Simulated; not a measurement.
# Fe6Si2, r2SCAN: a self-consistent calculation at fixed positions

Program: an electronic-structure code (development build), plane waves with its own PAW datasets. The cell is a slab in vacuum. It was generated, and needn't be a real material.

## Input

Lengths are in Å, energies in eV and positions fractional. Keys for the starting density, mixing and convergence are left out.

```yaml
crystal:
  lattice:
    - [5.25201, 0.0, 0.0]
    - [-0.001393, 4.291246, 0.0]
    - [0.0, 0.0, 13.729021]
  atoms:
    - { symbol: Fe, position: [0.308124, 0.246468, 0.264093] }
    - { symbol: Fe, position: [0.712268, 0.688465, 0.057903] }
    - { symbol: Fe, position: [0.040852, 0.248567, 0.110165] }
    - { symbol: Fe, position: [0.24085, 0.777008, 0.020346] }
    - { symbol: Fe, position: [0.693373, 0.286165, 0.274881] }
    - { symbol: Fe, position: [0.485913, 0.802401, 0.239894] }
    - { symbol: Si, position: [0.470299, 0.228262, 0.128735] }
    - { symbol: Si, position: [0.008423, 0.757374, 0.218351] }
kpoints:
  mp_grid: { grid: [4, 4, 1], shift: [0.5, 0.5, 0.0] }
magnetization:
  spin_polarized: false
scf:
  occupations: { method: gaussian, width: 0.1339 }
  lower_state_search: "off"
hamiltonian:
  pseudopotentials: { kind: paw }
  xc: r2scan
basis:
  ecutwfc: 500
```

## Result

- Free energy: -28177.4680 eV per cell, -3522.1835 eV per atom (its zero depends on the PAW datasets)
- Energy extrapolated to zero smearing: -28177.3563 eV per cell
- Valence electrons: 104
- k-points at the start of the run: 8
- Spin: not polarised

Electrons near each atom are the smooth valence density's integral over a sphere (radii in Å: Fe 1.40, Si 1.40). The spheres may overlap, only waves up to 11 Å⁻¹ are summed, and the values aren't ionic charges.

| Atom | Electrons |
|---|---|
| Fe 1 | 16.43 |
| Fe 2 | 15.31 |
| Fe 3 | 15.63 |
| Fe 4 | 15.17 |
| Fe 5 | 15.91 |
| Fe 6 | 15.93 |
| Si 7 | 3.91 |
| Si 8 | 3.16 |

Long-wave Fourier components of the smooth valence density, as its integral over the cell times exp(-iG·r), in electrons:

| h k l | d, Å | Re | Im |
|---|---|---|---|
| 0 0 1 | 13.729 | 42.8 | -70.8 |
| 0 0 2 | 6.864 | -18.3 | -27.4 |
| 1 0 0 | 5.252 | -13.0 | -5.80 |
| 1 0 1 | 4.905 | 6.21 | 10.4 |
| 1 0 -1 | 4.905 | 8.30 | -20.6 |
| 0 0 3 | 4.576 | 16.2 | 9.86 |
| 0 1 0 | 4.291 | -0.64 | -1.64 |
| 1 0 2 | 4.171 | 20.9 | -12.2 |
| 1 0 -2 | 4.171 | 21.7 | 7.96 |
| 0 1 1 | 4.096 | -16.6 | 16.3 |
| 0 1 -1 | 4.096 | 13.7 | 17.4 |
| 0 1 2 | 3.639 | 1.76 | 30.1 |
| 0 1 -2 | 3.639 | -8.15 | 28.2 |
| 1 0 3 | 3.450 | -2.05 | -27.8 |

This state isn't known to be the ground state.
